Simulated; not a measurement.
# NaScPt2, a composed functional: a self-consistent calculation at fixed positions

Program: an electronic-structure code (development build), plane waves with its own PAW datasets. The cell is a known structure type with other elements put in, then strained and with its atoms displaced. It was generated, and needn't be a real material.

## Input

Lengths are in Å, energies in eV and positions fractional. Keys for the starting density, mixing and convergence are left out.

```yaml
crystal:
  lattice:
    - [3.406215, -0.018372, 0.024724]
    - [-1.719018, 2.984836, -0.018179]
    - [0.05758, -1.996526, 6.53513]
  atoms:
    - { symbol: Na, position: [0.999331, 0.011055, 0.007605] }
    - { symbol: Sc, position: [0.500703, 0.005024, 0.507068] }
    - { symbol: Pt, position: [0.222525, 0.471461, 0.697534] }
    - { symbol: Pt, position: [0.766242, 0.549291, 0.304376] }
kpoints:
  mp_grid: { grid: [4, 4, 2], shift: [0, 0, 0] }
magnetization:
  spin_polarized: false
scf:
  occupations: { method: fermi_dirac }
hamiltonian:
  pseudopotentials: { kind: paw }
  xc: { preset: r2scan0, exx: 0.15 }
basis:
  ecutwfc: 500
```

## Result

The hybrid ran on the mesh above. Its free energy and density were then corrected to a 6×6×3 mesh, by adding the change that an r2SCAN run showed between the two meshes.

- Free energy: -28697.6194 eV per cell, -7174.4048 eV per atom (its zero depends on the PAW datasets)
- Valence electrons: 56
- k-points at the start of the run: 20
- Spin: not polarised

Electrons near each atom are the smooth valence density's integral over a sphere (radii in Å: Na 1.40, Sc 1.40, Pt 1.40). The spheres may overlap, only waves up to 11 Å⁻¹ are summed, and the values aren't ionic charges.

| Atom | Electrons |
|---|---|
| Na 1 | 8.55 |
| Sc 2 | 10.97 |
| Pt 3 | 17.43 |
| Pt 4 | 17.38 |

Long-wave Fourier components of the smooth valence density, as its integral over the cell times exp(-iG·r), in electrons:

| h k l | d, Å | Re | Im |
|---|---|---|---|
| 0 0 1 | 6.531 | -11.9 | 0.08 |
| 0 0 2 | 3.265 | -4.79 | -1.04 |
| 0 1 -1 | 2.943 | 2.30 | -0.33 |
| 1 -1 0 | 2.930 | 2.62 | 0.56 |
| 1 0 0 | 2.914 | 3.29 | 0.15 |
| 1 -1 1 | 2.853 | -7.62 | -1.88 |
| 0 1 0 | 2.844 | -7.56 | 0.69 |
| 1 0 -1 | 2.810 | -7.66 | -0.26 |
| 0 1 -2 | 2.547 | 28.4 | -0.43 |
| 1 0 1 | 2.534 | 27.9 | -0.05 |
| 1 -1 -1 | 2.523 | 27.8 | 2.89 |
| 1 -1 2 | 2.383 | 9.97 | 0.99 |
| 0 1 1 | 2.365 | 10.1 | -0.98 |
| 1 0 -2 | 2.341 | 9.38 | 0.57 |

This state isn't known to be the ground state.
